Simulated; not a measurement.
# Nb4F4S4, r2SCAN: a self-consistent calculation at fixed positions

Program: an electronic-structure code (development build), plane waves with its own PAW datasets. The cell is a known structure type with other elements put in, at an estimated volume. It was generated, and needn't be a real material.

## Input

Lengths are in Å, energies in eV and positions fractional. Keys for the starting density, mixing and convergence are left out.

```yaml
crystal:
  lattice:
    - [3.802088, 0.0, 0.0]
    - [-1.901044, 3.292706, 0.0]
    - [0.0, 0.0, 15.644559]
  atoms:
    - { symbol: Nb, position: [0.3333, 0.6667, 0.25] }
    - { symbol: Nb, position: [0.6666, 0.3333, 0.75] }
    - { symbol: F, position: [0.3333, 0.6667, 0.75] }
    - { symbol: F, position: [0.6666, 0.3333, 0.25] }
    - { symbol: S, position: [0.3333, 0.6667, 0.08523] }
    - { symbol: S, position: [0.6666, 0.3333, 0.58523] }
    - { symbol: S, position: [0.3333, 0.6667, 0.41477] }
    - { symbol: S, position: [0.6667, 0.3334, 0.91477] }
    - { symbol: F, position: [0.0, 0.0, 0.25] }
    - { symbol: F, position: [0.0, 0.0, 0.75] }
    - { symbol: Nb, position: [0.0, 0.0, 0.0] }
    - { symbol: Nb, position: [0.0, 0.0, 0.5] }
kpoints:
  mp_grid: { grid: [6, 6, 2], shift: [0.0, 0.0, 0.0] }
magnetization:
  spin_polarized: false
scf:
  occupations: { method: fermi_dirac, width: 0.0256 }
  lower_state_search: "off"
hamiltonian:
  pseudopotentials: { kind: paw }
  xc: r2scan
basis:
  ecutwfc: 500
```

## Result

- Free energy: -25125.8363 eV per cell, -2093.8197 eV per atom (its zero depends on the PAW datasets)
- Energy extrapolated to zero smearing: -25125.8294 eV per cell
- Valence electrons: 104
- k-points at the start of the run: 40
- Spin: not polarised

Electrons near each atom are the smooth valence density's integral over a sphere (radii in Å: Nb 1.40, F 0.96, S 1.32). The spheres may overlap, only waves up to 11 Å⁻¹ are summed, and the values aren't ionic charges.

| Atom | Electrons |
|---|---|
| Nb 1 | 11.19 |
| Nb 2 | 11.19 |
| F 3 | 6.80 |
| F 4 | 6.80 |
| S 5 | 5.48 |
| S 6 | 5.48 |
| S 7 | 5.48 |
| S 8 | 5.48 |
| F 9 | 6.80 |
| F 10 | 6.80 |
| Nb 11 | 11.17 |
| Nb 12 | 11.17 |

Long-wave Fourier components of the smooth valence density, as its integral over the cell times exp(-iG·r), in electrons:

| h k l | d, Å | Re | Im |
|---|---|---|---|
| 0 0 2 | 7.822 | -16.6 | 0.00 |
| 0 0 4 | 3.911 | 49.5 | 0.00 |
| 0 1 0 | 3.293 | 6.97 | 0.00 |
| 1 0 0 | 3.293 | 6.96 | -0.01 |
| 1 -1 0 | 3.293 | 6.96 | -0.01 |
| 0 1 1 | 3.222 | 8.03 | 0.00 |
| 0 1 -1 | 3.222 | -8.03 | 0.00 |
| 1 0 1 | 3.222 | -8.03 | 0.00 |
| 1 0 -1 | 3.222 | 8.03 | 0.00 |
| 1 -1 1 | 3.222 | 8.03 | 0.00 |
| 1 -1 -1 | 3.222 | -8.03 | 0.00 |
| 0 1 2 | 3.035 | 12.4 | 0.00 |
| 0 1 -2 | 3.035 | 12.4 | 0.00 |
| 1 0 2 | 3.035 | 12.4 | 0.00 |

This state isn't known to be the ground state.
